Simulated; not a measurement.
# F6TlCs3, a composed functional: a self-consistent calculation at fixed positions

Program: an electronic-structure code (development build), plane waves with its own PAW datasets. The cell matches entry 1529658 of the Crystallography Open Database, at 0.968 times its volume per atom.

## Input

Lengths are in Å, energies in eV and positions fractional. Keys for the starting density, mixing and convergence are left out.

```yaml
crystal:
  lattice:
    - [-3.35778302, 3.35778302, 4.76716175]
    - [3.35778302, -3.35778302, 4.76716175]
    - [3.35778302, 3.35778302, -4.76716175]
  atoms:
    - { symbol: F, position: [0.0, 0.29, 0.29] }
    - { symbol: F, position: [0.29, 0.0, 0.29] }
    - { symbol: F, position: [0.0, 0.71, 0.71] }
    - { symbol: F, position: [0.71, 0.0, 0.71] }
    - { symbol: Tl, position: [0.0, 0.0, 0.0] }
    - { symbol: F, position: [0.21, 0.21, 0.0] }
    - { symbol: F, position: [0.79, 0.79, 0.0] }
    - { symbol: Cs, position: [0.5, 0.5, 0.0] }
    - { symbol: Cs, position: [0.75, 0.25, 0.5] }
    - { symbol: Cs, position: [0.25, 0.75, 0.5] }
kpoints:
  mp_grid: { grid: [4, 4, 4], shift: [0.5, 0.5, 0.5] }
magnetization:
  spin_polarized: false
scf:
  occupations: { method: fermi_dirac }
  lower_state_search: "off"
hamiltonian:
  pseudopotentials: { kind: paw }
  xc: { exchange: slater, correlation: pbe }
basis:
  ecutwfc: 420
```

## Result

- Free energy: -32087.7436 eV per cell, -3208.7744 eV per atom (its zero depends on the PAW datasets)
- Energy extrapolated to zero smearing: -32087.7436 eV per cell
- Valence electrons: 82
- k-points at the start of the run: 11
- Spin: not polarised

Electrons near each atom are the smooth valence density's integral over a sphere (radii in Å: F 0.96, Tl 1.40, Cs 1.40). The spheres may overlap, only waves up to 11 Å⁻¹ are summed, and the values aren't ionic charges.

| Atom | Electrons |
|---|---|
| F 1 | 6.72 |
| F 2 | 6.72 |
| F 3 | 6.72 |
| F 4 | 6.72 |
| Tl 5 | 12.40 |
| F 6 | 6.70 |
| F 7 | 6.70 |
| Cs 8 | 6.66 |
| Cs 9 | 6.69 |
| Cs 10 | 6.69 |

Long-wave Fourier components of the smooth valence density, as its integral over the cell times exp(-iG·r), in electrons:

| h k l | d, Å | Re | Im |
|---|---|---|---|
| 0 1 0 | 5.490 | 17.4 | 0.00 |
| 0 1 -1 | 5.490 | 17.4 | 0.00 |
| 1 0 0 | 5.490 | 17.4 | 0.00 |
| 1 0 -1 | 5.490 | 17.4 | 0.00 |
| 1 1 -1 | 4.767 | 18.6 | 0.00 |
| 0 0 1 | 4.749 | 10.5 | 0.00 |
| 1 -1 0 | 4.749 | 10.5 | 0.00 |
| 0 2 -1 | 3.364 | 2.63 | 0.00 |
| 1 1 0 | 3.364 | 2.63 | 0.00 |
| 1 1 -2 | 3.364 | 2.63 | 0.00 |
| 2 0 -1 | 3.364 | 2.63 | 0.00 |
| 1 -1 1 | 3.358 | 31.9 | 0.00 |
| 1 -1 -1 | 3.358 | 31.9 | 0.00 |
| 1 2 -2 | 2.873 | 4.59 | 0.00 |

This state isn't known to be the ground state.
